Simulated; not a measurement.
# C2Cl2O4Be2, a composed functional: a self-consistent calculation at fixed positions

Program: an electronic-structure code (development build), plane waves with its own PAW datasets. The cell is a known structure type with other elements put in, at an estimated volume. It was generated, and needn't be a real material.

## Input

Lengths are in Å, energies in eV and positions fractional. Keys for the starting density, mixing and convergence are left out.

```yaml
crystal:
  lattice:
    - [2.616727, 2.586028, 0.0]
    - [2.616727, -2.586028, 0.0]
    - [0.756781, 0.0, -8.264463]
  atoms:
    - { symbol: C, position: [0.633, 0.367, 0.5] }
    - { symbol: C, position: [0.367, 0.633, 0.5] }
    - { symbol: Cl, position: [0.273, 0.273, 0.8811] }
    - { symbol: Cl, position: [0.727, 0.727, 0.1189] }
    - { symbol: O, position: [0.788, 0.328, 0.6109] }
    - { symbol: O, position: [0.672, 0.212, 0.3891] }
    - { symbol: O, position: [0.212, 0.672, 0.3891] }
    - { symbol: O, position: [0.328, 0.788, 0.6109] }
    - { symbol: Be, position: [0.7732, 0.7732, 0.777] }
    - { symbol: Be, position: [0.2268, 0.2268, 0.223] }
kpoints:
  mp_grid: { grid: [5, 5, 2], shift: [0.0, 0.0, 0.0] }
magnetization:
  spin_polarized: false
scf:
  occupations: { method: gaussian, width: 0.1054 }
  lower_state_search: "off"
hamiltonian:
  pseudopotentials: { kind: paw }
  xc: { exchange: r2scan, correlation: pbe }
basis:
  ecutwfc: 500
```

## Result

- Free energy: -5125.1294 eV per cell, -512.5129 eV per atom (its zero depends on the PAW datasets)
- Energy extrapolated to zero smearing: -5125.1294 eV per cell
- Valence electrons: 50
- k-points at the start of the run: 18
- Spin: not polarised

Electrons near each atom are the smooth valence density's integral over a sphere (radii in Å: C 1.06, Cl 1.28, O 0.95, Be 1.31). The spheres may overlap, only waves up to 11 Å⁻¹ are summed, and the values aren't ionic charges.

| Atom | Electrons |
|---|---|
| C 1 | 7.37 |
| C 2 | 7.37 |
| Cl 3 | 6.23 |
| Cl 4 | 6.23 |
| O 5 | 6.30 |
| O 6 | 6.30 |
| O 7 | 6.30 |
| O 8 | 6.30 |
| Be 9 | 0.88 |
| Be 10 | 0.88 |

Long-wave Fourier components of the smooth valence density, as its integral over the cell times exp(-iG·r), in electrons:

| h k l | d, Å | Re | Im |
|---|---|---|---|
| 0 0 1 | 8.264 | -15.1 | 0.00 |
| 0 0 2 | 4.132 | 8.68 | 0.00 |
| 1 0 0 | 3.671 | -6.99 | 0.00 |
| 0 1 0 | 3.671 | -6.99 | 0.00 |
| 1 0 1 | 3.438 | 8.44 | 0.00 |
| 0 1 1 | 3.438 | 8.44 | 0.00 |
| 1 0 -1 | 3.278 | -0.10 | 0.00 |
| 0 1 -1 | 3.278 | -0.10 | 0.00 |
| 1 0 2 | 2.836 | 3.96 | 0.00 |
| 0 1 2 | 2.836 | 3.96 | 0.00 |
| 0 0 3 | 2.755 | 0.91 | 0.00 |
| 0 1 -2 | 2.661 | -9.36 | 0.00 |
| 1 0 -2 | 2.661 | -9.36 | 0.00 |
| 1 1 0 | 2.606 | 10.5 | 0.00 |

This state isn't known to be the ground state.
